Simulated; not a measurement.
# Dy4InGe4Ni2, PBE: a self-consistent calculation at fixed positions

Program: an electronic-structure code (development build), plane waves with its own PAW datasets. The cell matches entry 4332548 of the Crystallography Open Database, at 1.016 times its volume per atom.

## Input

Lengths are in Å, energies in eV and positions fractional. Keys for the starting density, mixing and convergence are left out.

```yaml
crystal:
  lattice:
    - [0.0, 4.244162, 0.0]
    - [7.749737, -2.122081, 0.0]
    - [2.249062, 0.0, -6.687198]
  atoms:
    - { symbol: Dy, position: [0.40878, 0.81756, 0.38929] }
    - { symbol: Dy, position: [0.59122, 0.18244, 0.61071] }
    - { symbol: Dy, position: [0.3448, 0.6896, 0.93761] }
    - { symbol: Dy, position: [0.6552, 0.3104, 0.06239] }
    - { symbol: In, position: [0.0, 0.0, 0.0] }
    - { symbol: Ge, position: [0.2033, 0.4066, 0.72985] }
    - { symbol: Ge, position: [0.7967, 0.5934, 0.27015] }
    - { symbol: Ge, position: [0.06439, 0.12878, 0.33834] }
    - { symbol: Ge, position: [0.93561, 0.87122, 0.66166] }
    - { symbol: Ni, position: [0.21682, 0.43364, 0.3568] }
    - { symbol: Ni, position: [0.78318, 0.56636, 0.6432] }
kpoints:
  mp_grid: { grid: [5, 3, 3], shift: [0.0, 0.5, 0.0] }
magnetization:
  spin_polarized: false
scf:
  occupations: { method: fermi_dirac }
  lower_state_search: "off"
hamiltonian:
  pseudopotentials: { kind: paw }
  xc: pbe
basis:
  ecutwfc: 420
```

## Result

- Free energy: -76872.4566 eV per cell, -6988.4051 eV per atom (its zero depends on the PAW datasets)
- Energy extrapolated to zero smearing: -76870.9212 eV per cell
- Valence electrons: 185
- k-points at the start of the run: 23
- Spin: not polarised

Electrons near each atom are the smooth valence density's integral over a sphere (radii in Å: Dy 1.40, In 1.40, Ge 1.40, Ni 1.38). The spheres may overlap, only waves up to 11 Å⁻¹ are summed, and the values aren't ionic charges.

| Atom | Electrons |
|---|---|
| Dy 1 | 17.95 |
| Dy 2 | 17.95 |
| Dy 3 | 17.94 |
| Dy 4 | 17.94 |
| In 5 | 11.48 |
| Ge 6 | 13.13 |
| Ge 7 | 13.13 |
| Ge 8 | 13.20 |
| Ge 9 | 13.20 |
| Ni 10 | 17.74 |
| Ni 11 | 17.74 |

Long-wave Fourier components of the smooth valence density, as its integral over the cell times exp(-iG·r), in electrons:

| h k l | d, Å | Re | Im |
|---|---|---|---|
| 0 1 0 | 7.345 | -21.8 | 0.00 |
| 0 0 1 | 6.687 | -20.8 | 0.00 |
| 0 1 1 | 5.985 | -3.66 | 0.00 |
| 0 1 -1 | 4.308 | 5.35 | 0.00 |
| 1 0 0 | 4.077 | 0.43 | 0.00 |
| 1 -1 0 | 4.077 | 0.43 | 0.00 |
| 0 2 1 | 3.765 | -8.17 | 0.00 |
| 0 2 0 | 3.673 | -3.80 | 0.00 |
| 1 0 1 | 3.627 | -12.9 | 0.00 |
| 1 -1 -1 | 3.627 | -12.9 | 0.00 |
| 0 1 2 | 3.492 | -1.27 | 0.00 |
| 1 0 -1 | 3.352 | 7.48 | 0.00 |
| 1 -1 1 | 3.352 | 7.47 | 0.00 |
| 0 0 2 | 3.344 | -3.27 | 0.00 |

This state isn't known to be the ground state.
